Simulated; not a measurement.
# Er2Ge, a composed functional: a self-consistent calculation at fixed positions

Program: an electronic-structure code (development build), plane waves with its own PAW datasets. The cell is a known structure type with other elements put in, at an estimated volume. It was generated, and needn't be a real material.

## Input

Lengths are in Å, energies in eV and positions fractional. Keys for the starting density, mixing and convergence are left out.

```yaml
crystal:
  lattice:
    - [3.6536084, 0.0, 0.0]
    - [-1.8268042, 3.1641207, 0.0]
    - [0.0, 0.0, 5.80852372]
  atoms:
    - { symbol: Er, position: [0.6667, 0.3333, 0.2513], spin: 3.0 }
    - { symbol: Er, position: [0.3333, 0.6667, 0.7487], spin: 3.0 }
    - { symbol: Ge, position: [0.0, 0.0, 0.0], spin: 0.0 }
kpoints:
  mp_grid: { grid: [6, 6, 3], shift: [0, 0, 0] }
magnetization:
  spin_polarized: true
scf:
  occupations: { method: fermi_dirac }
hamiltonian:
  pseudopotentials: { kind: paw }
  xc: { exchange: pbe, correlation: pbe, exx: { coeff: 0.43 } }
basis:
  ecutwfc: 420
```

## Result

- Free energy: -28465.1175 eV per cell, -9488.3725 eV per atom (its zero depends on the PAW datasets)
- Energy extrapolated to zero smearing: -28465.1154 eV per cell
- Valence electrons: 58
- k-points at the start of the run: 34
- Spin: collinear
- Total spin moment of the cell: about 7.6 μB

Electrons near each atom are the smooth valence density's integral over a sphere (radii in Å: Er 1.40, Ge 1.40). The spheres may overlap, only waves up to 11 Å⁻¹ are summed, and the values aren't ionic charges. The spin moments are the program's own, from other spheres that don't overlap.

| Atom | Electrons | Spin moment, μB |
|---|---|---|
| Er 1 | 20.09 | 3.18 |
| Er 2 | 20.09 | 3.18 |
| Ge 3 | 13.83 | -0.03 |

Long-wave Fourier components of the smooth valence density, as its integral over the cell times exp(-iG·r), in electrons:

| h k l | d, Å | Re | Im |
|---|---|---|---|
| 0 0 1 | 5.809 | 12.4 | 0.00 |
| 1 0 0 | 3.164 | -4.70 | 0.00 |
| 0 1 0 | 3.164 | -4.70 | 0.00 |
| 1 -1 0 | 3.164 | -4.72 | 0.00 |
| 0 0 2 | 2.904 | -18.5 | 0.00 |
| 0 1 1 | 2.779 | -14.2 | 0.00 |
| 0 1 -1 | 2.779 | 33.0 | 0.00 |
| 1 0 1 | 2.779 | 33.0 | 0.00 |
| 1 0 -1 | 2.779 | -14.2 | 0.00 |
| 1 -1 1 | 2.779 | -14.2 | 0.00 |
| 1 -1 -1 | 2.779 | 33.0 | 0.00 |
| 0 1 2 | 2.140 | 18.9 | 0.00 |
| 0 1 -2 | 2.140 | 18.1 | 0.00 |
| 1 0 2 | 2.140 | 18.1 | 0.00 |

This state isn't known to be the ground state. An open f shell has many self-consistent states, and a run often ends in a higher one.
